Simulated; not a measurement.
# Na2Sc2Se4, PBEsol: a self-consistent calculation at fixed positions

Program: an electronic-structure code (development build), plane waves with its own PAW datasets. The cell is a slab in vacuum. It was generated, and needn't be a real material.

## Input

Lengths are in Å, energies in eV and positions fractional. Keys for the starting density, mixing and convergence are left out.

```yaml
crystal:
  lattice:
    - [6.709742, 0.0, 0.0]
    - [-2.447583, -7.031908, 0.0]
    - [0.0, 0.0, 17.67844634]
  atoms:
    - { symbol: Na, position: [0.751572, 0.99492, 0.43700251] }
    - { symbol: Na, position: [0.233817, 0.993885, 0.56677478] }
    - { symbol: Sc, position: [0.230202, 0.488131, 0.43322522] }
    - { symbol: Sc, position: [0.741012, 0.502497, 0.56083178] }
    - { symbol: Se, position: [0.97489, 0.725328, 0.43626782] }
    - { symbol: Se, position: [0.439517, 0.704407, 0.56129392] }
    - { symbol: Se, position: [0.499795, 0.286017, 0.44038457] }
    - { symbol: Se, position: [0.971887, 0.294326, 0.55610791] }
kpoints:
  mp_grid: { grid: [3, 3, 1], shift: [0.5, 0.5, 0.0] }
magnetization:
  spin_polarized: false
scf:
  occupations: { method: fermi_dirac }
hamiltonian:
  pseudopotentials: { kind: paw }
  xc: pbesol
basis:
  ecutwfc: 420
efield:
  axis: 3
  dipole_correction: true
  amplitude: -0.042
```

## Result

- Free energy: -28877.5204 eV per cell, -3609.6901 eV per atom (its zero depends on the PAW datasets)
- Energy extrapolated to zero smearing: -28877.5183 eV per cell
- Valence electrons: 104
- k-points at the start of the run: 5
- Spin: not polarised

Electrons near each atom are the smooth valence density's integral over a sphere (radii in Å: Na 1.40, Sc 1.40, Se 1.40). The spheres may overlap, only waves up to 11 Å⁻¹ are summed, and the values aren't ionic charges.

| Atom | Electrons |
|---|---|
| Na 1 | 8.18 |
| Na 2 | 8.17 |
| Sc 3 | 9.27 |
| Sc 4 | 9.35 |
| Se 5 | 14.92 |
| Se 6 | 14.91 |
| Se 7 | 14.93 |
| Se 8 | 15.00 |

Long-wave Fourier components of the smooth valence density, as its integral over the cell times exp(-iG·r), in electrons:

| h k l | d, Å | Re | Im |
|---|---|---|---|
| 0 0 1 | 17.678 | -94.9 | -0.72 |
| 0 0 2 | 8.839 | 70.4 | 1.07 |
| 0 1 0 | 7.032 | -16.5 | 0.26 |
| 0 1 1 | 6.534 | 14.7 | -0.34 |
| 0 1 -1 | 6.534 | 15.4 | 0.49 |
| 1 0 0 | 6.337 | 2.10 | -0.46 |
| 1 0 1 | 5.965 | -0.47 | -0.55 |
| 1 0 -1 | 5.965 | -3.39 | 0.96 |
| 0 0 3 | 5.893 | -36.9 | -0.86 |
| 1 -1 0 | 5.738 | -3.36 | -1.17 |
| 0 1 2 | 5.503 | -10.6 | -0.01 |
| 0 1 -2 | 5.503 | -11.8 | -1.85 |
| 1 -1 1 | 5.458 | -4.77 | -2.49 |
| 1 -1 -1 | 5.458 | 11.0 | 4.38 |

This state isn't known to be the ground state.
